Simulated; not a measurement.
# YB2Cl3, r2SCAN: a self-consistent calculation at fixed positions

Program: an electronic-structure code (development build), plane waves with its own PAW datasets. The cell is a known structure type with other elements put in, at an estimated volume. It was generated, and needn't be a real material.

## Input

Lengths are in Å, energies in eV and positions fractional. Keys for the starting density, mixing and convergence are left out.

```yaml
crystal:
  lattice:
    - [6.286928, 0.0, 0.0]
    - [-3.143464, 5.444645, 0.0]
    - [0.0, 0.0, 3.473238]
  atoms:
    - { symbol: "Y", position: [0.0, 0.0, 0.0] }
    - { symbol: B, position: [0.3333, 0.6667, 0.0] }
    - { symbol: B, position: [0.6666, 0.3333, 0.0] }
    - { symbol: Cl, position: [0.5, 0.0, 0.5] }
    - { symbol: Cl, position: [0.5, 0.5, 0.5] }
    - { symbol: Cl, position: [0.0, 0.5, 0.5] }
kpoints:
  mp_grid: { grid: [4, 4, 5], shift: [0.0, 0.0, 0.5] }
magnetization:
  spin_polarized: false
scf:
  occupations: { method: fermi_dirac }
  lower_state_search: "off"
hamiltonian:
  pseudopotentials: { kind: paw }
  xc: r2scan
basis:
  ecutwfc: 500
```

## Result

- Free energy: -7418.2430 eV per cell, -1236.3738 eV per atom (its zero depends on the PAW datasets)
- Energy extrapolated to zero smearing: -7418.1706 eV per cell
- Valence electrons: 38
- k-points at the start of the run: 21
- Spin: not polarised

Electrons near each atom are the smooth valence density's integral over a sphere (radii in Å: Y 1.40, B 1.15, Cl 1.28). The spheres may overlap, only waves up to 11 Å⁻¹ are summed, and the values aren't ionic charges.

| Atom | Electrons |
|---|---|
| Y 1 | 8.66 |
| B 2 | 2.10 |
| B 3 | 2.10 |
| Cl 4 | 6.19 |
| Cl 5 | 6.19 |
| Cl 6 | 6.19 |

Long-wave Fourier components of the smooth valence density, as its integral over the cell times exp(-iG·r), in electrons:

| h k l | d, Å | Re | Im |
|---|---|---|---|
| 0 1 0 | 5.445 | 0.24 | 0.00 |
| 1 0 0 | 5.445 | 0.24 | 0.00 |
| 1 -1 0 | 5.445 | 0.24 | 0.00 |
| 0 0 1 | 3.473 | -3.78 | 0.00 |
| 1 1 0 | 3.143 | 4.49 | 0.00 |
| 1 -2 0 | 3.143 | 4.49 | 0.00 |
| 2 -1 0 | 3.143 | 4.49 | 0.00 |
| 0 1 1 | 2.928 | 7.03 | 0.00 |
| 0 1 -1 | 2.928 | 7.03 | 0.00 |
| 1 0 1 | 2.928 | 7.03 | 0.00 |
| 1 0 -1 | 2.928 | 7.03 | 0.00 |
| 1 -1 1 | 2.928 | 7.03 | 0.00 |
| 1 -1 -1 | 2.928 | 7.03 | 0.00 |
| 0 2 0 | 2.722 | 12.8 | 0.00 |

This state isn't known to be the ground state.
